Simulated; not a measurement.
# FeF5SeRb2Na, r2SCAN +U: a self-consistent calculation at fixed positions

Program: an electronic-structure code (development build), plane waves with its own PAW datasets. The cell is a crystal's, with a point defect. It was generated, and needn't be a real material.

## Input

Lengths are in Å, energies in eV and positions fractional. Keys for the starting density, mixing and convergence are left out.

```yaml
crystal:
  lattice:
    - [0.085826, 4.205947, 4.487628]
    - [4.343644, 0.007889, 4.565566]
    - [4.502404, 4.442645, -0.150871]
  atoms:
    - { symbol: Fe, position: [0.99412, 0.991351, 0.008937], spin: 4.0 }
    - { symbol: F, position: [0.737771, 0.258249, 0.225642] }
    - { symbol: F, position: [0.246201, 0.789068, 0.274685] }
    - { symbol: F, position: [0.228301, 0.811266, 0.72637] }
    - { symbol: F, position: [0.810377, 0.231169, 0.729504] }
    - { symbol: F, position: [0.238737, 0.221648, 0.746302] }
    - { symbol: Se, position: [0.783376, 0.777214, 0.196121] }
    - { symbol: Rb, position: [0.227316, 0.250945, 0.268586] }
    - { symbol: Rb, position: [0.747363, 0.771986, 0.752189] }
    - { symbol: Na, position: [0.504589, 0.49679, 0.507886] }
kpoints:
  mp_grid: { grid: [4, 4, 4], shift: [0.5, 0.0, 0.0] }
magnetization:
  spin_polarized: true
  magnetic_field: 2.8
scf:
  occupations: { method: methfessel_paxton, width: 0.0174 }
hamiltonian:
  pseudopotentials: { kind: paw }
  xc: r2scan
  hubbard:
    projectors: all-electron-ortho-atomic
    sites: [{ species: Fe, l: d, u: 4.3, j: 0.92 }]
total_charge: -1
basis:
  ecutwfc: 500
```

## Result

- Free energy: -22057.9835 eV per cell, -2205.7984 eV per atom (its zero depends on the PAW datasets)
- Energy extrapolated to zero smearing: -22057.9835 eV per cell
- Valence electrons: 95
- k-points at the start of the run: 32
- Spin: collinear
- Total spin moment of the cell: about 5.0 μB

Electrons near each atom are the smooth valence density's integral over a sphere (radii in Å: Fe 1.40, F 0.96, Se 1.40, Rb 1.40, Na 1.40). The spheres may overlap, only waves up to 11 Å⁻¹ are summed, and the values aren't ionic charges. The spin moments are the program's own, from other spheres that don't overlap.

| Atom | Electrons | Spin moment, μB |
|---|---|---|
| Fe 1 | 15.78 | 3.70 |
| F 2 | 6.73 | 0.07 |
| F 3 | 6.72 | 0.06 |
| F 4 | 6.74 | 0.07 |
| F 5 | 6.75 | 0.07 |
| F 6 | 6.72 | 0.03 |
| Se 7 | 15.78 | 0.15 |
| Rb 8 | 7.53 | 0.02 |
| Rb 9 | 7.51 | 0.01 |
| Na 10 | 8.52 | 0.01 |

Eigenvalues of the Hubbard occupation matrices (spin up; spin down):

- Fe 1 3d: 0.99 0.99 1.00 1.00 1.00; 0.04 0.13 0.23 0.31 0.32

Long-wave Fourier components of the smooth valence density, as its integral over the cell times exp(-iG·r), in electrons:

| h k l | d, Å | Re | Im |
|---|---|---|---|
| 0 0 1 | 5.327 | 7.88 | -7.10 |
| 1 1 1 | 5.097 | 7.48 | 9.15 |
| 0 1 0 | 5.071 | 14.8 | 7.25 |
| 1 0 0 | 4.954 | 12.9 | 7.43 |
| 1 1 0 | 4.597 | 15.0 | 0.05 |
| 0 1 1 | 4.375 | 27.7 | 4.82 |
| 1 0 1 | 4.311 | 28.0 | 6.98 |
| 0 1 -1 | 3.227 | 10.7 | 2.98 |
| 1 0 -1 | 3.192 | 10.9 | 7.07 |
| 1 1 2 | 3.160 | 21.7 | 3.74 |
| 1 2 1 | 3.147 | 10.3 | -1.79 |
| 2 1 1 | 3.068 | 11.2 | 7.78 |
| 1 -1 0 | 2.989 | 22.0 | -2.64 |
| 1 1 -1 | 2.810 | -5.82 | -0.32 |

This state isn't known to be the ground state.
